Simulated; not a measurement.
# Mn2O2, PBE: a self-consistent calculation at fixed positions

Program: an electronic-structure code (development build), plane waves with its own PAW datasets. The cell is a known structure type with other elements put in, at an estimated volume. It was generated, and needn't be a real material.

## Input

Lengths are in Å, energies in eV and positions fractional. Keys for the starting density, mixing and convergence are left out.

```yaml
crystal:
  lattice:
    - [4.5360684, 2.2680342, 2.2680342]
    - [2.2680342, 4.5360684, 2.2680342]
    - [2.2680342, 2.2680342, 4.5360684]
  atoms:
    - { symbol: Mn, position: [0.0, 0.0, 0.0], spin: 5.0 }
    - { symbol: Mn, position: [0.5, 0.5, 0.5], spin: -5.0 }
    - { symbol: O, position: [0.25, 0.25, 0.25] }
    - { symbol: O, position: [0.75, 0.75, 0.75] }
kpoints:
  mp_grid: { grid: [7, 7, 7], shift: [0.5, 0.5, 0.5] }
magnetization:
  spin_polarized: true
scf:
  occupations: { method: gaussian, width: 0.0104 }
hamiltonian:
  pseudopotentials: { kind: paw }
  xc: pbe
basis:
  ecutwfc: 420
```

## Result

- Free energy: -8932.5645 eV per cell, -2233.1411 eV per atom (its zero depends on the PAW datasets)
- Energy extrapolated to zero smearing: -8932.5645 eV per cell
- Valence electrons: 42
- k-points at the start of the run: 44
- Spin: collinear
- Total spin moment of the cell: about 0.0 μB

Electrons near each atom are the smooth valence density's integral over a sphere (radii in Å: Mn 1.40, O 0.95). The spheres may overlap, only waves up to 11 Å⁻¹ are summed, and the values aren't ionic charges. The spin moments are the program's own, from other spheres that don't overlap.

| Atom | Electrons | Spin moment, μB |
|---|---|---|
| Mn 1 | 14.04 | 4.13 |
| Mn 2 | 14.04 | -4.13 |
| O 3 | 5.62 | 0.00 |
| O 4 | 5.62 | 0.00 |

Long-wave Fourier components of the smooth valence density, as its integral over the cell times exp(-iG·r), in electrons:

| h k l | d, Å | Re | Im |
|---|---|---|---|
| 2 2 2 | 2.619 | 10.9 | 0.00 |
| 0 1 1 | 2.619 | 10.9 | 0.00 |
| 1 0 1 | 2.619 | 10.9 | 0.00 |
| 1 1 0 | 2.619 | 10.9 | 0.00 |
| 1 1 2 | 2.268 | 24.1 | 0.00 |
| 1 2 1 | 2.268 | 24.1 | 0.00 |
| 2 1 1 | 2.268 | 24.1 | 0.00 |
| 3 3 2 | 1.604 | 15.8 | 0.00 |
| 2 3 3 | 1.604 | 15.8 | 0.00 |
| 3 2 3 | 1.604 | 15.8 | 0.00 |
| 0 1 -1 | 1.604 | 15.8 | 0.00 |
| 1 0 -1 | 1.604 | 15.8 | 0.00 |
| 1 -1 0 | 1.604 | 15.8 | 0.00 |
| 1 3 2 | 1.368 | 6.31 | 0.00 |

This state isn't known to be the ground state.
